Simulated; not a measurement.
# InNHo3, BLYP: a self-consistent calculation at fixed positions

Program: an electronic-structure code (development build), plane waves with its own PAW datasets. The cell matches entry 1533899 of the Crystallography Open Database, at 0.995 times its volume per atom.

## Input

Lengths are in Å, energies in eV and positions fractional. Keys for the starting density, mixing and convergence are left out.

```yaml
crystal:
  lattice:
    - [4.752339, 0.0, 0.0]
    - [0.0, 4.752339, 0.0]
    - [0.0, 0.0, 4.752339]
  atoms:
    - { symbol: In, position: [0.0, 0.0, 0.0] }
    - { symbol: "N", position: [0.5, 0.5, 0.5] }
    - { symbol: Ho, position: [0.5, 0.5, 0.0] }
    - { symbol: Ho, position: [0.0, 0.5, 0.5] }
    - { symbol: Ho, position: [0.5, 0.0, 0.5] }
kpoints:
  mp_grid: { grid: [4, 4, 4], shift: [0.0, 0.0, 0.0] }
magnetization:
  spin_polarized: false
scf:
  occupations: { method: fermi_dirac }
  lower_state_search: "off"
hamiltonian:
  pseudopotentials: { kind: paw }
  xc: blyp
basis:
  ecutwfc: 420
```

## Result

- Free energy: -40021.4290 eV per cell, -8004.2858 eV per atom (its zero depends on the PAW datasets)
- Energy extrapolated to zero smearing: -40020.5310 eV per cell
- Valence electrons: 81
- k-points at the start of the run: 10
- Spin: not polarised

Electrons near each atom are the smooth valence density's integral over a sphere (radii in Å: In 1.40, N 1.02, Ho 1.40). The spheres may overlap, only waves up to 11 Å⁻¹ are summed, and the values aren't ionic charges.

| Atom | Electrons |
|---|---|
| In 1 | 11.64 |
| N 2 | 4.91 |
| Ho 3 | 19.10 |
| Ho 4 | 19.10 |
| Ho 5 | 19.10 |

Long-wave Fourier components of the smooth valence density, as its integral over the cell times exp(-iG·r), in electrons:

| h k l | d, Å | Re | Im |
|---|---|---|---|
| 0 0 1 | 4.752 | -11.3 | 0.00 |
| 0 1 0 | 4.752 | -11.3 | 0.00 |
| 1 0 0 | 4.752 | -11.3 | 0.00 |
| 0 1 1 | 3.360 | -2.39 | 0.00 |
| 0 1 -1 | 3.360 | -2.39 | 0.00 |
| 1 0 1 | 3.360 | -2.39 | 0.00 |
| 1 0 -1 | 3.360 | -2.39 | 0.00 |
| 1 1 0 | 3.360 | -2.39 | 0.00 |
| 1 -1 0 | 3.360 | -2.39 | 0.00 |
| 1 1 1 | 2.744 | 41.9 | 0.00 |
| 1 1 -1 | 2.744 | 41.9 | 0.00 |
| 1 -1 1 | 2.744 | 41.9 | 0.00 |
| 1 -1 -1 | 2.744 | 41.9 | 0.00 |
| 0 0 2 | 2.376 | 42.6 | 0.00 |

This state isn't known to be the ground state.
